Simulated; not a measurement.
# Se2Na2Ga2, r2SCAN: a self-consistent calculation at fixed positions

Program: an electronic-structure code (development build), plane waves with its own PAW datasets. The cell is a known structure type with other elements put in, then strained and with its atoms displaced. It was generated, and needn't be a real material.

## Input

Lengths are in Å, energies in eV and positions fractional. Keys for the starting density, mixing and convergence are left out.

```yaml
crystal:
  lattice:
    - [4.787211, -0.03179, -0.058075]
    - [-0.03179, 4.742531, -0.012281]
    - [-0.095357, -0.020164, 7.831174]
  atoms:
    - { symbol: Se, position: [0.001684, 0.98426, 0.999789] }
    - { symbol: Se, position: [0.502883, 0.461362, 0.014057] }
    - { symbol: Na, position: [0.504413, 0.97704, 0.635494] }
    - { symbol: Na, position: [0.002122, 0.491572, 0.372207] }
    - { symbol: Ga, position: [0.506609, 0.007159, 0.209722] }
    - { symbol: Ga, position: [0.02126, 0.521294, 0.79625] }
kpoints:
  mp_grid: { grid: [4, 4, 3], shift: [0.5, 0.5, 0.0] }
magnetization:
  spin_polarized: false
scf:
  occupations: { method: fermi_dirac }
  lower_state_search: "off"
hamiltonian:
  pseudopotentials: { kind: paw }
  xc: r2scan
basis:
  ecutwfc: 500
```

## Result

- Free energy: -21515.3340 eV per cell, -3585.8890 eV per atom (its zero depends on the PAW datasets)
- Energy extrapolated to zero smearing: -21515.2976 eV per cell
- Valence electrons: 76
- k-points at the start of the run: 24
- Spin: not polarised

Electrons near each atom are the smooth valence density's integral over a sphere (radii in Å: Se 1.40, Na 1.40, Ga 1.40). The spheres may overlap, only waves up to 11 Å⁻¹ are summed, and the values aren't ionic charges.

| Atom | Electrons |
|---|---|
| Se 1 | 14.89 |
| Se 2 | 14.91 |
| Na 3 | 8.12 |
| Na 4 | 8.13 |
| Ga 5 | 11.68 |
| Ga 6 | 11.66 |

Long-wave Fourier components of the smooth valence density, as its integral over the cell times exp(-iG·r), in electrons:

| h k l | d, Å | Re | Im |
|---|---|---|---|
| 0 0 1 | 7.829 | 25.3 | -1.16 |
| 1 0 0 | 4.786 | -0.09 | -0.78 |
| 0 1 0 | 4.742 | 0.35 | -0.24 |
| 1 0 -1 | 4.128 | -1.40 | -10.8 |
| 0 1 -1 | 4.066 | 3.39 | 6.24 |
| 0 1 1 | 4.046 | -2.78 | -10.1 |
| 1 0 1 | 4.040 | 1.69 | 10.1 |
| 0 0 2 | 3.915 | 6.25 | -1.46 |
| 1 -1 0 | 3.391 | -10.0 | -2.70 |
| 1 1 0 | 3.346 | -9.59 | 5.93 |
| 1 -1 -1 | 3.127 | 27.0 | -4.20 |
| 1 1 -1 | 3.100 | 27.2 | 5.81 |
| 1 -1 1 | 3.097 | 25.2 | -6.17 |
| 1 0 -2 | 3.067 | 0.10 | -23.7 |

This state isn't known to be the ground state.
